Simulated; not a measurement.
# Ge4Zr3, PBE: a self-consistent calculation at fixed positions

Program: an electronic-structure code (development build), plane waves with its own PAW datasets. The cell is a crystal's, with a point defect. It was generated, and needn't be a real material.

## Input

Lengths are in Å, energies in eV and positions fractional. Keys for the starting density, mixing and convergence are left out.

```yaml
crystal:
  lattice:
    - [6.569667, -0.005661, 0.065455]
    - [-0.003099, 3.709249, 0.029629]
    - [0.049625, 0.041027, 4.986879]
  atoms:
    - { symbol: Ge, position: [0.057305, 0.258295, 0.595407] }
    - { symbol: Ge, position: [0.485365, 0.702194, 0.164013] }
    - { symbol: Ge, position: [0.549014, 0.243462, 0.84283] }
    - { symbol: Ge, position: [0.944134, 0.752097, 0.345917] }
    - { symbol: Zr, position: [0.175678, 0.231386, 0.108454] }
    - { symbol: Zr, position: [0.691179, 0.215851, 0.373229] }
    - { symbol: Zr, position: [0.835892, 0.756143, 0.882417] }
kpoints:
  mp_grid: { grid: [3, 5, 4], shift: [0.5, 0.5, 0.5] }
magnetization:
  spin_polarized: false
scf:
  occupations: { method: gaussian, width: 0.0265 }
  lower_state_search: "off"
hamiltonian:
  pseudopotentials: { kind: paw }
  xc: pbe
basis:
  ecutwfc: 420
```

## Result

- Free energy: -29731.2101 eV per cell, -4247.3157 eV per atom (its zero depends on the PAW datasets)
- Energy extrapolated to zero smearing: -29731.2094 eV per cell
- Valence electrons: 92
- k-points at the start of the run: 30
- Spin: not polarised

Electrons near each atom are the smooth valence density's integral over a sphere (radii in Å: Ge 1.40, Zr 1.40). The spheres may overlap, only waves up to 11 Å⁻¹ are summed, and the values aren't ionic charges.

| Atom | Electrons |
|---|---|
| Ge 1 | 13.54 |
| Ge 2 | 13.51 |
| Ge 3 | 13.43 |
| Ge 4 | 13.94 |
| Zr 5 | 10.35 |
| Zr 6 | 10.65 |
| Zr 7 | 10.52 |

Long-wave Fourier components of the smooth valence density, as its integral over the cell times exp(-iG·r), in electrons:

| h k l | d, Å | Re | Im |
|---|---|---|---|
| 1 0 0 | 6.569 | 5.20 | 11.7 |
| 0 0 1 | 4.986 | 3.46 | -9.47 |
| 1 0 1 | 4.010 | -20.3 | -2.77 |
| 1 0 -1 | 3.934 | -16.3 | -3.44 |
| 0 1 0 | 3.709 | -0.45 | -7.59 |
| 2 0 0 | 3.284 | 21.7 | -8.04 |
| 1 -1 0 | 3.232 | 10.6 | -1.22 |
| 1 1 0 | 3.227 | -6.18 | 4.23 |
| 0 1 1 | 2.999 | 16.5 | 7.04 |
| 0 1 -1 | 2.953 | -18.7 | 4.49 |
| 2 0 1 | 2.768 | 3.30 | 2.03 |
| 1 1 1 | 2.739 | -6.37 | -3.49 |
| 2 0 -1 | 2.718 | -8.14 | 2.49 |
| 1 -1 -1 | 2.718 | 0.81 | -0.74 |

This state isn't known to be the ground state.
